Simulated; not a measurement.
# Pb4Cl8, r2SCAN with spin-orbit coupling: a self-consistent calculation at fixed positions

Program: an electronic-structure code (development build), plane waves with its own PAW datasets. The cell is strained, with displaced atoms. It was generated, and needn't be a real material.

## Input

Lengths are in Å, energies in eV and positions fractional. Keys for the starting density, mixing and convergence are left out.

```yaml
crystal:
  lattice:
    - [9.079076, -0.14799, 0.141908]
    - [-0.124685, 7.656015, -0.177617]
    - [0.071111, -0.105641, 4.31803]
  atoms:
    - { symbol: Pb, position: [0.08402, 0.235911, 0.189446] }
    - { symbol: Pb, position: [0.926757, 0.753717, 0.70585] }
    - { symbol: Pb, position: [0.563268, 0.259732, 0.743926] }
    - { symbol: Pb, position: [0.37148, 0.775917, 0.258142] }
    - { symbol: Cl, position: [0.045984, 0.869596, 0.252452] }
    - { symbol: Cl, position: [0.904717, 0.139268, 0.792502] }
    - { symbol: Cl, position: [0.603632, 0.557526, 0.656601] }
    - { symbol: Cl, position: [0.434985, 0.430561, 0.225849] }
    - { symbol: Cl, position: [0.852383, 0.473055, 0.329232] }
    - { symbol: Cl, position: [0.166082, 0.488115, 0.635885] }
    - { symbol: Cl, position: [0.311866, 0.97952, 0.734918] }
    - { symbol: Cl, position: [0.660847, 0.948842, 0.278247] }
kpoints:
  mp_grid: { grid: [2, 3, 4], shift: [0.0, 0.0, 0.5] }
magnetization:
  noncollinear: true
  spin_orbit: true
scf:
  occupations: { method: fermi_dirac }
hamiltonian:
  pseudopotentials: { kind: paw_fr }
  xc: r2scan
basis:
  ecutwfc: 500
```

## Result

- Free energy: -56225.9408 eV per cell, -4685.4951 eV per atom (its zero depends on the PAW datasets)
- Energy extrapolated to zero smearing: -56225.9408 eV per cell
- Valence electrons: 112
- k-points at the start of the run: 12
- Spin: spinor wavefunctions, with every site's spin moment under 0.01 μB

Electrons near each atom are the smooth valence density's integral over a sphere (radii in Å: Pb 1.40, Cl 1.28). The spheres may overlap, only waves up to 11 Å⁻¹ are summed, and the values aren't ionic charges.

| Atom | Electrons |
|---|---|
| Pb 1 | 11.89 |
| Pb 2 | 11.93 |
| Pb 3 | 11.95 |
| Pb 4 | 11.84 |
| Cl 5 | 6.38 |
| Cl 6 | 6.29 |
| Cl 7 | 6.39 |
| Cl 8 | 6.31 |
| Cl 9 | 6.25 |
| Cl 10 | 6.23 |
| Cl 11 | 6.26 |
| Cl 12 | 6.18 |

Long-wave Fourier components of the smooth valence density, as its integral over the cell times exp(-iG·r), in electrons:

| h k l | d, Å | Re | Im |
|---|---|---|---|
| 1 0 0 | 9.072 | 3.56 | -2.65 |
| 0 1 0 | 7.646 | -1.03 | 0.49 |
| 1 -1 0 | 5.939 | 2.30 | -4.40 |
| 1 1 0 | 5.758 | 7.64 | -0.38 |
| 2 0 0 | 4.536 | 18.9 | 2.22 |
| 0 0 1 | 4.313 | -7.72 | -1.17 |
| 2 -1 0 | 3.956 | 19.7 | 8.27 |
| 1 0 1 | 3.943 | -10.7 | -4.41 |
| 1 0 -1 | 3.849 | 13.3 | -1.90 |
| 2 1 0 | 3.849 | -23.0 | -3.57 |
| 0 1 -1 | 3.834 | 1.87 | -6.27 |
| 0 2 0 | 3.823 | -13.2 | 9.50 |
| 0 1 1 | 3.683 | 11.0 | -9.08 |
| 1 -1 1 | 3.588 | 25.3 | 6.47 |

This state isn't known to be the ground state.
